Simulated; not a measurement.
# LaZn5, PBE: a self-consistent calculation at fixed positions

Program: an electronic-structure code (development build), plane waves with its own PAW datasets. The cell is strained, with displaced atoms. It was generated, and needn't be a real material.

## Input

Lengths are in Å, energies in eV and positions fractional. Keys for the starting density, mixing and convergence are left out.

```yaml
crystal:
  lattice:
    - [5.456658, 0.000549, 0.008433]
    - [-2.727854, 4.737249, -0.013393]
    - [0.006569, -0.008254, 4.188184]
  atoms:
    - { symbol: La, position: [0.981247, 0.936923, 0.980811] }
    - { symbol: Zn, position: [0.342657, 0.660529, 0.055674] }
    - { symbol: Zn, position: [0.69632, 0.371126, 0.002505] }
    - { symbol: Zn, position: [0.504221, 0.033152, 0.531811] }
    - { symbol: Zn, position: [0.503843, 0.504352, 0.519773] }
    - { symbol: Zn, position: [0.001472, 0.480185, 0.505186] }
kpoints:
  mp_grid: { grid: [4, 4, 4], shift: [0.0, 0.5, 0.5] }
magnetization:
  spin_polarized: false
scf:
  occupations: { method: fermi_dirac }
  lower_state_search: "off"
hamiltonian:
  pseudopotentials: { kind: paw }
  xc: pbe
basis:
  ecutwfc: 420
```

## Result

- Free energy: -22846.3520 eV per cell, -3807.7253 eV per atom (its zero depends on the PAW datasets)
- Energy extrapolated to zero smearing: -22846.3065 eV per cell
- Valence electrons: 71
- k-points at the start of the run: 32
- Spin: not polarised

Electrons near each atom are the smooth valence density's integral over a sphere (radii in Å: La 1.40, Zn 1.40). The spheres may overlap, only waves up to 11 Å⁻¹ are summed, and the values aren't ionic charges.

| Atom | Electrons |
|---|---|
| La 1 | 8.27 |
| Zn 2 | 11.39 |
| Zn 3 | 11.53 |
| Zn 4 | 11.35 |
| Zn 5 | 11.45 |
| Zn 6 | 11.43 |

Long-wave Fourier components of the smooth valence density, as its integral over the cell times exp(-iG·r), in electrons:

| h k l | d, Å | Re | Im |
|---|---|---|---|
| 0 1 0 | 4.737 | -16.4 | 0.91 |
| 1 0 0 | 4.729 | -12.2 | 2.37 |
| 1 -1 0 | 4.728 | -12.1 | -2.20 |
| 0 0 1 | 4.188 | -3.99 | 0.72 |
| 0 1 -1 | 3.144 | -0.12 | 2.41 |
| 1 -1 1 | 3.142 | 8.10 | -0.25 |
| 1 0 1 | 3.136 | 2.79 | 1.21 |
| 1 0 -1 | 3.134 | 7.76 | 1.87 |
| 0 1 1 | 3.132 | 5.01 | 7.36 |
| 1 -1 -1 | 3.128 | 2.07 | -2.01 |
| 1 1 0 | 2.734 | 10.3 | -1.33 |
| 1 -2 0 | 2.733 | 10.4 | -6.17 |
| 2 -1 0 | 2.728 | 11.0 | -0.30 |
| 0 2 0 | 2.369 | 19.1 | 0.80 |

This state isn't known to be the ground state.
